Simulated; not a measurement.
# BRh3Dy, PBE: a self-consistent calculation at fixed positions

Program: an electronic-structure code (development build), plane waves with its own PAW datasets. The cell is a slab in vacuum. It was generated, and needn't be a real material.

## Input

Lengths are in Å, energies in eV and positions fractional. Keys for the starting density, mixing and convergence are left out.

```yaml
crystal:
  lattice:
    - [4.212902, 0.0, 0.0]
    - [-0.147537, -4.183333, 0.0]
    - [0.0, 0.0, 17.115387]
  atoms:
    - { symbol: B, position: [0.490502, 0.559106, 0.060336] }
    - { symbol: Rh, position: [0.997262, 0.470073, 0.062447] }
    - { symbol: Rh, position: [0.538238, 0.010904, 0.054363] }
    - { symbol: Rh, position: [0.453103, 0.573016, 0.196168] }
    - { symbol: Dy, position: [0.048877, 0.092823, 0.192889] }
kpoints:
  mp_grid: { grid: [4, 4, 1], shift: [0.0, 0.5, 0.0] }
magnetization:
  spin_polarized: false
scf:
  occupations: { method: fermi_dirac }
  lower_state_search: "off"
hamiltonian:
  pseudopotentials: { kind: paw }
  xc: pbe
basis:
  ecutwfc: 420
```

## Result

- Free energy: -29964.5048 eV per cell, -5992.9010 eV per atom (its zero depends on the PAW datasets)
- Energy extrapolated to zero smearing: -29964.0400 eV per cell
- Valence electrons: 74
- k-points at the start of the run: 8
- Spin: not polarised

Electrons near each atom are the smooth valence density's integral over a sphere (radii in Å: B 1.15, Rh 1.40, Dy 1.40). The spheres may overlap, only waves up to 11 Å⁻¹ are summed, and the values aren't ionic charges.

| Atom | Electrons |
|---|---|
| B 1 | 3.11 |
| Rh 2 | 16.23 |
| Rh 3 | 16.28 |
| Rh 4 | 16.14 |
| Dy 5 | 17.96 |

Long-wave Fourier components of the smooth valence density, as its integral over the cell times exp(-iG·r), in electrons:

| h k l | d, Å | Re | Im |
|---|---|---|---|
| 0 0 1 | 17.115 | 46.4 | -47.2 |
| 0 0 2 | 8.558 | -0.77 | -45.5 |
| 0 0 3 | 5.705 | -13.5 | -12.6 |
| 0 0 4 | 4.279 | 7.60 | 0.09 |
| 1 0 0 | 4.210 | 0.25 | -5.32 |
| 0 1 0 | 4.183 | -0.83 | -5.14 |
| 1 0 1 | 4.088 | -7.59 | -1.52 |
| 1 0 -1 | 4.088 | 6.11 | 1.76 |
| 0 1 1 | 4.064 | -3.96 | -2.88 |
| 0 1 -1 | 4.064 | 2.57 | -3.93 |
| 1 0 2 | 3.778 | -6.13 | 7.02 |
| 1 0 -2 | 3.778 | 0.37 | 10.2 |
| 0 1 2 | 3.758 | -4.08 | 0.86 |
| 0 1 -2 | 3.758 | 3.03 | -1.11 |

This state isn't known to be the ground state.
